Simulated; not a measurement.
# EuF3Cs, r2SCAN: a self-consistent calculation at fixed positions

Program: an electronic-structure code (development build), plane waves with its own PAW datasets. The cell is a known structure type with other elements put in, at an estimated volume. It was generated, and needn't be a real material.

## Input

Lengths are in Å, energies in eV and positions fractional. Keys for the starting density, mixing and convergence are left out.

```yaml
crystal:
  lattice:
    - [4.96451986, 0.0, 0.0]
    - [0.0, 4.96451986, 0.0]
    - [0.0, 0.0, 4.96451986]
  atoms:
    - { symbol: Eu, position: [0.0, 0.0, 0.0], spin: 7.0 }
    - { symbol: F, position: [0.5, 0.0, 0.0] }
    - { symbol: F, position: [0.0, 0.5, 0.0] }
    - { symbol: F, position: [0.0, 0.0, 0.5] }
    - { symbol: Cs, position: [0.5, 0.5, 0.5] }
kpoints:
  mp_grid: { grid: [4, 4, 4], shift: [0.5, 0.5, 0.5] }
magnetization:
  spin_polarized: true
scf:
  occupations: { method: fermi_dirac, width: 0.0377 }
hamiltonian:
  pseudopotentials: { kind: paw }
  xc: r2scan
basis:
  ecutwfc: 500
```

## Result

- Free energy: -16904.4160 eV per cell, -3380.8832 eV per atom (its zero depends on the PAW datasets)
- Energy extrapolated to zero smearing: -16904.4155 eV per cell
- Valence electrons: 47
- k-points at the start of the run: 4
- Spin: collinear
- Total spin moment of the cell: about 7.0 μB

Electrons near each atom are the smooth valence density's integral over a sphere (radii in Å: Eu 1.40, F 0.96, Cs 1.40). The spheres may overlap, only waves up to 11 Å⁻¹ are summed, and the values aren't ionic charges. The spin moments are the program's own, from other spheres that don't overlap.

| Atom | Electrons | Spin moment, μB |
|---|---|---|
| Eu 1 | 14.83 | 6.78 |
| F 2 | 6.71 | -0.01 |
| F 3 | 6.71 | -0.01 |
| F 4 | 6.71 | -0.01 |
| Cs 5 | 6.66 | 0.00 |

Long-wave Fourier components of the smooth valence density, as its integral over the cell times exp(-iG·r), in electrons:

| h k l | d, Å | Re | Im |
|---|---|---|---|
| 0 0 1 | 4.965 | 14.2 | 0.00 |
| 0 1 0 | 4.965 | 14.2 | 0.00 |
| 1 0 0 | 4.965 | 14.2 | 0.00 |
| 0 1 1 | 3.510 | 9.01 | 0.00 |
| 0 1 -1 | 3.510 | 9.01 | 0.00 |
| 1 0 1 | 3.510 | 9.01 | 0.00 |
| 1 0 -1 | 3.510 | 9.01 | 0.00 |
| 1 1 0 | 3.510 | 9.01 | 0.00 |
| 1 -1 0 | 3.510 | 9.01 | 0.00 |
| 1 1 1 | 2.866 | -9.52 | 0.00 |
| 1 1 -1 | 2.866 | -9.52 | 0.00 |
| 1 -1 1 | 2.866 | -9.52 | 0.00 |
| 1 -1 -1 | 2.866 | -9.52 | 0.00 |
| 0 0 2 | 2.482 | 24.8 | 0.00 |

This state isn't known to be the ground state.
